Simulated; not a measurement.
# Ba2Ag2F8, PBEsol: a self-consistent calculation at fixed positions

Program: an electronic-structure code (development build), plane waves with its own PAW datasets. The cell is a known structure type with other elements put in, at an estimated volume. It was generated, and needn't be a real material.

## Input

Lengths are in Å, energies in eV and positions fractional. Keys for the starting density, mixing and convergence are left out.

```yaml
crystal:
  lattice:
    - [4.382737, 0.0, 0.0]
    - [2.191368, -7.84081, 0.0]
    - [0.0, 0.0, -6.231149]
  atoms:
    - { symbol: Ba, position: [0.84411, 0.31178, 0.546] }
    - { symbol: Ba, position: [0.15589, 0.68822, 0.046] }
    - { symbol: Ag, position: [0.41589, 0.16822, 0.0] }
    - { symbol: Ag, position: [0.58411, 0.83178, 0.5] }
    - { symbol: F, position: [0.3355, 0.329, 0.2778] }
    - { symbol: F, position: [0.6645, 0.671, 0.7778] }
    - { symbol: F, position: [0.2994, 0.4012, 0.8019] }
    - { symbol: F, position: [0.7006, 0.5988, 0.3019] }
    - { symbol: F, position: [0.4632, 0.0736, 0.6581] }
    - { symbol: F, position: [0.5368, 0.9264, 0.1581] }
    - { symbol: F, position: [0.9188, 0.1624, 0.981] }
    - { symbol: F, position: [0.0812, 0.8376, 0.481] }
kpoints:
  mp_grid: { grid: [4, 3, 3], shift: [0.0, 0.0, 0.5] }
magnetization:
  spin_polarized: false
scf:
  occupations: { method: gaussian, width: 0.0571 }
  lower_state_search: "off"
hamiltonian:
  pseudopotentials: { kind: paw }
  xc: pbesol
basis:
  ecutwfc: 420
```

## Result

- Free energy: -33180.1455 eV per cell, -2765.0121 eV per atom (its zero depends on the PAW datasets)
- Energy extrapolated to zero smearing: -33180.1403 eV per cell
- Valence electrons: 114
- k-points at the start of the run: 14
- Spin: not polarised

Electrons near each atom are the smooth valence density's integral over a sphere (radii in Å: Ba 1.40, Ag 1.40, F 0.96). The spheres may overlap, only waves up to 11 Å⁻¹ are summed, and the values aren't ionic charges.

| Atom | Electrons |
|---|---|
| Ba 1 | 7.28 |
| Ba 2 | 7.28 |
| Ag 3 | 17.99 |
| Ag 4 | 17.99 |
| F 5 | 6.66 |
| F 6 | 6.66 |
| F 7 | 6.66 |
| F 8 | 6.66 |
| F 9 | 6.64 |
| F 10 | 6.64 |
| F 11 | 6.64 |
| F 12 | 6.64 |

Long-wave Fourier components of the smooth valence density, as its integral over the cell times exp(-iG·r), in electrons:

| h k l | d, Å | Re | Im |
|---|---|---|---|
| 0 1 0 | 7.841 | 12.8 | 0.00 |
| 0 1 1 | 4.878 | 5.37 | -24.8 |
| 0 1 -1 | 4.878 | -5.37 | -24.8 |
| 1 0 0 | 4.221 | -31.5 | 0.00 |
| 1 1 0 | 4.221 | -31.5 | 0.00 |
| 0 2 0 | 3.920 | -23.3 | 0.00 |
| 1 0 1 | 3.495 | 0.15 | -15.5 |
| 1 0 -1 | 3.495 | -0.15 | -15.5 |
| 1 1 1 | 3.495 | -0.15 | 15.5 |
| 1 1 -1 | 3.495 | 0.15 | 15.5 |
| 1 2 0 | 3.358 | 4.83 | 0.00 |
| 1 -1 0 | 3.358 | 4.83 | 0.00 |
| 0 2 1 | 3.318 | 6.55 | -31.8 |
| 0 2 -1 | 3.318 | -6.55 | -31.8 |

This state isn't known to be the ground state.
